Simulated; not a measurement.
# TbIrO6Ba2, r2SCAN: a self-consistent calculation at fixed positions

Program: an electronic-structure code (development build), plane waves with its own PAW datasets. The cell is a slab in vacuum. It was generated, and needn't be a real material.

## Input

Lengths are in Å, energies in eV and positions fractional. Keys for the starting density, mixing and convergence are left out.

```yaml
crystal:
  lattice:
    - [6.143794, 0.0, 0.0]
    - [3.079632, 5.241828, 0.0]
    - [0.0, 0.0, 20.52854733]
  atoms:
    - { symbol: Tb, position: [0.847234, 0.767869, 0.58594245] }
    - { symbol: Ir, position: [0.151854, 0.108854, 0.46918065] }
    - { symbol: O, position: [0.472448, 0.95229, 0.5250628] }
    - { symbol: O, position: [0.285127, 0.282897, 0.41827332] }
    - { symbol: O, position: [0.813759, 0.28541, 0.41788209] }
    - { symbol: O, position: [0.999258, 0.954039, 0.5275067] }
    - { symbol: O, position: [0.011044, 0.415998, 0.52467523] }
    - { symbol: O, position: [0.288108, 0.808045, 0.41741993] }
    - { symbol: Ba, position: [0.489446, 0.448841, 0.53103727] }
    - { symbol: Ba, position: [0.799259, 0.786937, 0.41405755] }
kpoints:
  mp_grid: { grid: [4, 4, 1], shift: [0.5, 0.0, 0.0] }
magnetization:
  spin_polarized: false
scf:
  occupations: { method: fermi_dirac, width: 0.0189 }
  lower_state_search: standard
hamiltonian:
  pseudopotentials: { kind: paw }
  xc: r2scan
efield:
  axis: 3
  dipole_correction: true
basis:
  ecutwfc: 500
```

## Result

- Free energy: -37242.2226 eV per cell, -3724.2223 eV per atom (its zero depends on the PAW datasets)
- Energy extrapolated to zero smearing: -37242.2074 eV per cell
- Valence electrons: 92
- k-points at the start of the run: 8
- Spin: not polarised

Electrons near each atom are the smooth valence density's integral over a sphere (radii in Å: Tb 1.40, Ir 1.40, O 0.95, Ba 1.40). The spheres may overlap, only waves up to 11 Å⁻¹ are summed, and the values aren't ionic charges.

| Atom | Electrons |
|---|---|
| Tb 1 | 16.94 |
| Ir 2 | 16.41 |
| O 3 | 5.63 |
| O 4 | 5.56 |
| O 5 | 5.51 |
| O 6 | 5.68 |
| O 7 | 5.69 |
| O 8 | 5.58 |
| Ba 9 | 7.30 |
| Ba 10 | 7.28 |

Long-wave Fourier components of the smooth valence density, as the integral over the cell of the density times exp(-iG·r), in electrons:

| h k l | d, Å | Re | Im |
|---|---|---|---|
| 0 0 1 | 20.529 | -83.7 | -2.80 |
| 0 0 2 | 10.264 | 61.8 | 4.54 |
| 0 0 3 | 6.843 | -33.8 | -4.29 |
| 1 1 0 | 5.304 | -12.6 | -5.25 |
| 1 0 0 | 5.297 | 17.6 | 0.15 |
| 0 1 0 | 5.242 | 13.2 | 5.53 |
| 1 1 1 | 5.135 | 2.62 | 1.80 |
| 1 1 -1 | 5.135 | 18.9 | 10.8 |
| 0 0 4 | 5.132 | 7.70 | 1.94 |
| 1 0 1 | 5.129 | -23.9 | 3.47 |
| 1 0 -1 | 5.129 | -7.93 | -0.43 |
| 0 1 1 | 5.079 | -21.3 | -5.16 |
| 0 1 -1 | 5.079 | -3.66 | -1.64 |
| 1 1 2 | 4.712 | 8.32 | -1.36 |

This state isn't known to be the ground state. Spin polarisation was switched off, and a magnetic state may lie much lower.
